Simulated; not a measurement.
# VCl2Ca2Br2, a composed functional: a self-consistent calculation at fixed positions

Program: an electronic-structure code (development build), plane waves with its own PAW datasets. The cell is a known structure type with other elements put in, at an estimated volume. It was generated, and needn't be a real material.

## Input

Lengths are in Å, energies in eV and positions fractional. Keys for the starting density, mixing and convergence are left out.

```yaml
crystal:
  lattice:
    - [0.0, 4.29560988, 0.0]
    - [4.29560988, 0.0, 0.0]
    - [2.14780544, 2.14780544, -8.34695488]
  atoms:
    - { symbol: V, position: [0.5, 0.5, 0.0] }
    - { symbol: Cl, position: [0.31738, 0.31738, 0.36524] }
    - { symbol: Cl, position: [0.68262, 0.68262, 0.63476] }
    - { symbol: Ca, position: [0.10434, 0.10434, 0.79132] }
    - { symbol: Ca, position: [0.89566, 0.89566, 0.20868] }
    - { symbol: Br, position: [0.5, 0.0, 0.0] }
    - { symbol: Br, position: [0.0, 0.5, 0.0] }
kpoints:
  mp_grid: { grid: [4, 4, 2], shift: [0.5, 0.5, 0.5] }
magnetization:
  spin_polarized: false
scf:
  occupations: { method: fermi_dirac }
  lower_state_search: "off"
hamiltonian:
  pseudopotentials: { kind: paw }
  xc: { exchange: slater, correlation: lda }
basis:
  ecutwfc: 420
```

## Result

- Free energy: -13885.7193 eV per cell, -1983.6742 eV per atom (its zero depends on the PAW datasets)
- Energy extrapolated to zero smearing: -13885.6116 eV per cell
- Valence electrons: 61
- k-points at the start of the run: 10
- Spin: not polarised

Electrons near each atom are the smooth valence density's integral over a sphere (radii in Å: V 1.40, Cl 1.28, Ca 1.40, Br 1.40). The spheres may overlap, only waves up to 11 Å⁻¹ are summed, and the values aren't ionic charges.

| Atom | Electrons |
|---|---|
| V 1 | 13.54 |
| Cl 2 | 6.12 |
| Cl 3 | 6.12 |
| Ca 4 | 8.55 |
| Ca 5 | 8.55 |
| Br 6 | 6.84 |
| Br 7 | 6.84 |

Long-wave Fourier components of the smooth valence density, as its integral over the cell times exp(-iG·r), in electrons:

| h k l | d, Å | Re | Im |
|---|---|---|---|
| 0 0 1 | 8.347 | 20.6 | 0.00 |
| 0 0 2 | 4.173 | 5.81 | 0.00 |
| 0 1 0 | 4.160 | -3.17 | 0.00 |
| 0 1 1 | 4.160 | -3.17 | 0.00 |
| 1 0 0 | 4.160 | -3.17 | 0.00 |
| 1 0 1 | 4.160 | -3.17 | 0.00 |
| 0 1 2 | 3.400 | -5.94 | 0.00 |
| 0 1 -1 | 3.400 | -5.94 | 0.00 |
| 1 0 2 | 3.400 | -5.94 | 0.00 |
| 1 0 -1 | 3.400 | -5.94 | 0.00 |
| 1 1 1 | 3.038 | 21.2 | 0.00 |
| 1 -1 0 | 3.038 | 21.2 | 0.00 |
| 1 1 0 | 2.854 | 1.58 | 0.00 |
| 1 1 2 | 2.854 | 1.59 | 0.00 |

This state isn't known to be the ground state.
